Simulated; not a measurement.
# Mo4Zr2, a composed functional: a self-consistent calculation at fixed positions

Program: an electronic-structure code (development build), plane waves with its own PAW datasets. The cell is strained, with displaced atoms. It was generated, and needn't be a real material.

## Input

Lengths are in Å, energies in eV and positions fractional. Keys for the starting density, mixing and convergence are left out.

```yaml
crystal:
  lattice:
    - [0.075125, 3.799896, 3.813951]
    - [3.798063, 0.074271, 3.814805]
    - [3.846889, 3.849576, 0.025445]
  atoms:
    - { symbol: Mo, position: [0.659577, 0.628182, 0.615385] }
    - { symbol: Mo, position: [0.152376, 0.627819, 0.616071] }
    - { symbol: Mo, position: [0.636207, 0.680349, 0.055337] }
    - { symbol: Mo, position: [0.617542, 0.137622, 0.607027] }
    - { symbol: Zr, position: [0.974703, 0.996537, 0.97397] }
    - { symbol: Zr, position: [0.23225, 0.267424, 0.26312] }
kpoints:
  mp_grid: { grid: [3, 3, 2], shift: [0, 0, 0] }
magnetization:
  spin_polarized: false
scf:
  occupations: { method: fermi_dirac }
hamiltonian:
  pseudopotentials: { kind: paw }
  xc: { exchange: pbe, correlation: pbe, exx: { coeff: 0.134 } }
basis:
  ecutwfc: 420
```

## Result

The hybrid ran on the mesh above. Its free energy and density were then corrected to a 4×4×4 mesh, by adding the change that a PBE run showed between the two meshes.

- Free energy: -28196.3339 eV per cell, -4699.3890 eV per atom (its zero depends on the PAW datasets)
- Valence electrons: 80
- k-points at the start of the run: 10
- Spin: not polarised

Electrons near each atom are the smooth valence density's integral over a sphere (radii in Å: Mo 1.40, Zr 1.40). The spheres may overlap, only waves up to 11 Å⁻¹ are summed, and the values aren't ionic charges.

| Atom | Electrons |
|---|---|
| Mo 1 | 12.93 |
| Mo 2 | 12.92 |
| Mo 3 | 13.00 |
| Mo 4 | 12.98 |
| Zr 5 | 10.03 |
| Zr 6 | 9.98 |

Long-wave Fourier components of the smooth valence density, as its integral over the cell times exp(-iG·r), in electrons:

| h k l | d, Å | Re | Im |
|---|---|---|---|
| 1 1 1 | 4.445 | -5.21 | -4.67 |
| 0 0 1 | 4.406 | -6.38 | 9.89 |
| 0 1 0 | 4.330 | -4.64 | 8.37 |
| 1 0 0 | 4.329 | -4.93 | 8.14 |
| 1 1 0 | 3.801 | -4.17 | 2.25 |
| 1 0 1 | 3.786 | -2.69 | 1.68 |
| 0 1 1 | 3.783 | -0.41 | 2.77 |
| 1 1 2 | 2.721 | 10.2 | 0.18 |
| 2 1 1 | 2.691 | 10.4 | 7.82 |
| 1 2 1 | 2.691 | 9.48 | -1.00 |
| 0 1 -1 | 2.674 | 12.1 | 4.20 |
| 1 0 -1 | 2.673 | 10.8 | 3.56 |
| 1 -1 0 | 2.634 | 9.49 | 2.49 |
| 2 1 2 | 2.310 | 8.53 | -10.5 |

This state isn't known to be the ground state.
